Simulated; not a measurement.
# SnLi2AuYCN2, PBE: a self-consistent calculation at fixed positions

Program: an electronic-structure code (development build), plane waves with its own PAW datasets. The cell is a stack of two films. It was generated, and needn't be a real material.

## Input

Lengths are in Å, energies in eV and positions fractional. Keys for the starting density, mixing and convergence are left out.

```yaml
crystal:
  lattice:
    - [4.302184, -0.124583, 0.062731]
    - [2.02178, 4.313118, -0.040842]
    - [0.109667, -0.12162, 7.615841]
  atoms:
    - { symbol: Sn, position: [0.651812, 0.118924, 0.191742] }
    - { symbol: Li, position: [0.979891, 0.455304, 0.31913] }
    - { symbol: Au, position: [0.316699, 0.792309, 0.063332] }
    - { symbol: Li, position: [0.323789, 0.793092, 0.4365] }
    - { symbol: "Y", position: [0.788939, 0.41704, 0.727851] }
    - { symbol: C, position: [0.48245, 0.002682, 0.940677] }
    - { symbol: "N", position: [0.24976, 0.478558, 0.562987] }
    - { symbol: "N", position: [0.310039, 0.363367, 0.885016] }
kpoints:
  mp_grid: { grid: [5, 4, 3], shift: [0.5, 0.0, 0.0] }
magnetization:
  spin_polarized: false
scf:
  occupations: { method: fermi_dirac }
  lower_state_search: "off"
hamiltonian:
  pseudopotentials: { kind: paw }
  xc: pbe
basis:
  ecutwfc: 420
```

## Result

- Free energy: -24446.4035 eV per cell, -3055.8004 eV per atom (its zero depends on the PAW datasets)
- Energy extrapolated to zero smearing: -24446.3631 eV per cell
- Valence electrons: 64
- k-points at the start of the run: 31
- Spin: not polarised

Electrons near each atom are the smooth valence density's integral over a sphere (radii in Å: Sn 1.40, Li 1.40, Au 1.40, Y 1.40, C 1.06, N 1.02). The spheres may overlap, only waves up to 11 Å⁻¹ are summed, and the values aren't ionic charges.

| Atom | Electrons |
|---|---|
| Sn 1 | 12.36 |
| Li 2 | 2.72 |
| Au 3 | 18.38 |
| Li 4 | 2.95 |
| Y 5 | 8.72 |
| C 6 | 4.19 |
| N 7 | 4.55 |
| N 8 | 4.67 |

Long-wave Fourier components of the smooth valence density, as its integral over the cell times exp(-iG·r), in electrons:

| h k l | d, Å | Re | Im |
|---|---|---|---|
| 0 0 1 | 7.611 | 18.3 | -6.35 |
| 0 1 0 | 4.368 | -0.31 | 1.41 |
| 1 0 0 | 3.946 | -13.1 | -8.18 |
| 0 1 -1 | 3.841 | 6.88 | 21.6 |
| 0 0 2 | 3.805 | 1.64 | -12.1 |
| 1 1 0 | 3.769 | 8.12 | -0.20 |
| 0 1 1 | 3.739 | 16.0 | -7.23 |
| 1 0 1 | 3.561 | -10.6 | -1.69 |
| 1 0 -1 | 3.448 | -10.4 | -11.8 |
| 1 1 1 | 3.392 | 11.6 | -8.08 |
| 1 1 -1 | 3.364 | -0.36 | 1.25 |
| 0 1 -2 | 2.915 | -2.31 | 19.1 |
| 0 1 2 | 2.826 | 7.00 | 10.6 |
| 1 0 2 | 2.795 | -4.12 | -16.1 |

This state isn't known to be the ground state.
